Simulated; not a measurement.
# CaSnB2O6, PBE: a self-consistent calculation at fixed positions

Program: an electronic-structure code (development build), plane waves with its own PAW datasets. The cell is strained, with displaced atoms. It was generated, and needn't be a real material.

## Input

Lengths are in Å, energies in eV and positions fractional. Keys for the starting density, mixing and convergence are left out.

```yaml
crystal:
  lattice:
    - [2.535683, 4.285295, -0.016094]
    - [-2.308615, 4.154197, 0.023781]
    - [-2.4283, 1.345926, 5.466617]
  atoms:
    - { symbol: Ca, position: [0.004183, 0.992854, 0.985768] }
    - { symbol: Sn, position: [0.491449, 0.024956, 0.483855] }
    - { symbol: B, position: [0.244029, 0.524221, 0.701016] }
    - { symbol: B, position: [0.774479, 0.46994, 0.290878] }
    - { symbol: O, position: [0.496555, 0.235241, 0.73286] }
    - { symbol: O, position: [0.276934, 0.790683, 0.712435] }
    - { symbol: O, position: [0.926129, 0.570047, 0.716597] }
    - { symbol: O, position: [0.483987, 0.787061, 0.274386] }
    - { symbol: O, position: [0.720273, 0.199649, 0.286147] }
    - { symbol: O, position: [0.042599, 0.459585, 0.274518] }
kpoints:
  mp_grid: { grid: [4, 5, 4], shift: [0.5, 0.0, 0.0] }
magnetization:
  spin_polarized: false
scf:
  occupations: { method: fermi_dirac }
  lower_state_search: "off"
hamiltonian:
  pseudopotentials: { kind: paw }
  xc: pbe
basis:
  ecutwfc: 420
```

## Result

- Free energy: -11565.5013 eV per cell, -1156.5501 eV per atom (its zero depends on the PAW datasets)
- Energy extrapolated to zero smearing: -11565.5013 eV per cell
- Valence electrons: 66
- k-points at the start of the run: 40
- Spin: not polarised

Electrons near each atom are the smooth valence density's integral over a sphere (radii in Å: Ca 1.40, Sn 1.40, B 1.15, O 0.95). The spheres may overlap, only waves up to 11 Å⁻¹ are summed, and the values aren't ionic charges.

| Atom | Electrons |
|---|---|
| Ca 1 | 8.47 |
| Sn 2 | 12.88 |
| B 3 | 5.55 |
| B 4 | 5.09 |
| O 5 | 6.02 |
| O 6 | 5.90 |
| O 7 | 5.82 |
| O 8 | 5.87 |
| O 9 | 5.89 |
| O 10 | 5.97 |

Long-wave Fourier components of the smooth valence density, as the integral over the cell of the density times exp(-iG·r), in electrons:

| h k l | d, Å | Re | Im |
|---|---|---|---|
| 0 0 1 | 5.445 | -10.6 | -0.42 |
| 1 0 0 | 4.143 | -5.20 | -0.43 |
| 1 1 0 | 4.079 | -5.01 | 1.43 |
| 0 1 1 | 3.993 | -4.73 | 0.24 |
| 1 0 -1 | 3.824 | 7.22 | -0.76 |
| 1 1 1 | 3.749 | 7.48 | 1.22 |
| 0 1 0 | 3.644 | 7.74 | -0.30 |
| 1 0 1 | 2.941 | 20.5 | 1.05 |
| 1 1 -1 | 2.929 | 19.9 | -2.26 |
| 0 1 2 | 2.916 | 22.1 | 1.87 |
| 0 0 2 | 2.722 | -13.1 | 2.19 |
| 1 0 -2 | 2.618 | 3.16 | 0.46 |
| 1 1 2 | 2.585 | 1.09 | 0.13 |
| 0 1 -1 | 2.537 | 1.77 | 1.65 |

This state isn't known to be the ground state.
